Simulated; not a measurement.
# Ho10Ga6, PBE: a self-consistent calculation at fixed positions

Program: an electronic-structure code (development build), plane waves with its own PAW datasets. The cell is a known structure type with other elements put in, then strained and with its atoms displaced. It was generated, and needn't be a real material.

## Input

Lengths are in Å, energies in eV and positions fractional. Keys for the starting density, mixing and convergence are left out.

```yaml
crystal:
  lattice:
    - [0.015322, 7.317804, 0.184341]
    - [7.650227, 0.015322, 0.003768]
    - [3.829311, 3.497131, -6.674646]
  atoms:
    - { symbol: Ho, position: [0.81254, 0.301385, 0.726937] }
    - { symbol: Ho, position: [0.322241, 0.483034, 0.712771] }
    - { symbol: Ho, position: [0.47155, 0.994748, 0.720312] }
    - { symbol: Ho, position: [0.001154, 0.836006, 0.689291] }
    - { symbol: Ho, position: [0.644718, 0.496042, 0.313832] }
    - { symbol: Ho, position: [0.19025, 0.676938, 0.305387] }
    - { symbol: Ho, position: [0.077096, 0.164913, 0.299786] }
    - { symbol: Ho, position: [0.543114, 0.018704, 0.273715] }
    - { symbol: Ho, position: [0.011651, 0.014795, 0.996458] }
    - { symbol: Ho, position: [0.505277, 0.506965, 0.974682] }
    - { symbol: Ga, position: [0.261955, 0.213675, 0.531396] }
    - { symbol: Ga, position: [0.757832, 0.747671, 0.488095] }
    - { symbol: Ga, position: [0.893046, 0.402376, 0.982702] }
    - { symbol: Ga, position: [0.376279, 0.089408, 0.031532] }
    - { symbol: Ga, position: [0.143741, 0.621153, 0.985304] }
    - { symbol: Ga, position: [0.639731, 0.867235, 0.006625] }
kpoints:
  mp_grid: { grid: [3, 3, 3], shift: [0.0, 0.0, 0.5] }
magnetization:
  spin_polarized: false
scf:
  occupations: { method: fermi_dirac }
  lower_state_search: "off"
hamiltonian:
  pseudopotentials: { kind: paw }
  xc: pbe
basis:
  ecutwfc: 420
```

## Result

- Free energy: -135873.6825 eV per cell, -8492.1052 eV per atom (its zero depends on the PAW datasets)
- Energy extrapolated to zero smearing: -135870.5457 eV per cell
- Valence electrons: 288
- k-points at the start of the run: 14
- Spin: not polarised

Electrons near each atom are the smooth valence density's integral over a sphere (radii in Å: Ho 1.40, Ga 1.40). The spheres may overlap, only waves up to 11 Å⁻¹ are summed, and the values aren't ionic charges.

| Atom | Electrons |
|---|---|
| Ho 1 | 19.01 |
| Ho 2 | 19.04 |
| Ho 3 | 19.04 |
| Ho 4 | 19.04 |
| Ho 5 | 18.99 |
| Ho 6 | 18.98 |
| Ho 7 | 19.05 |
| Ho 8 | 19.06 |
| Ho 9 | 19.06 |
| Ho 10 | 19.10 |
| Ga 11 | 12.22 |
| Ga 12 | 12.02 |
| Ga 13 | 12.25 |
| Ga 14 | 12.46 |
| Ga 15 | 12.27 |
| Ga 16 | 12.31 |

Long-wave Fourier components of the smooth valence density, as its integral over the cell times exp(-iG·r), in electrons:

| h k l | d, Å | Re | Im |
|---|---|---|---|
| 0 0 1 | 6.762 | 21.4 | 5.80 |
| 0 1 0 | 6.661 | 7.19 | -1.85 |
| 0 1 1 | 6.656 | 3.91 | -6.14 |
| 1 0 0 | 6.571 | -6.66 | -11.3 |
| 1 0 1 | 6.300 | -3.30 | 7.74 |
| 1 1 1 | 5.296 | -2.16 | 2.56 |
| 1 -1 0 | 5.275 | 7.83 | -4.87 |
| 1 1 0 | 4.246 | 5.64 | -2.19 |
| 1 -1 -1 | 4.233 | -9.59 | 14.0 |
| 1 1 2 | 4.097 | -0.26 | 7.39 |
| 1 -1 1 | 4.089 | -10.6 | 5.17 |
| 1 0 -1 | 3.926 | -0.27 | -2.93 |
| 0 1 -1 | 3.885 | -3.72 | 4.01 |
| 0 1 2 | 3.882 | -7.69 | -10.1 |

This state isn't known to be the ground state.
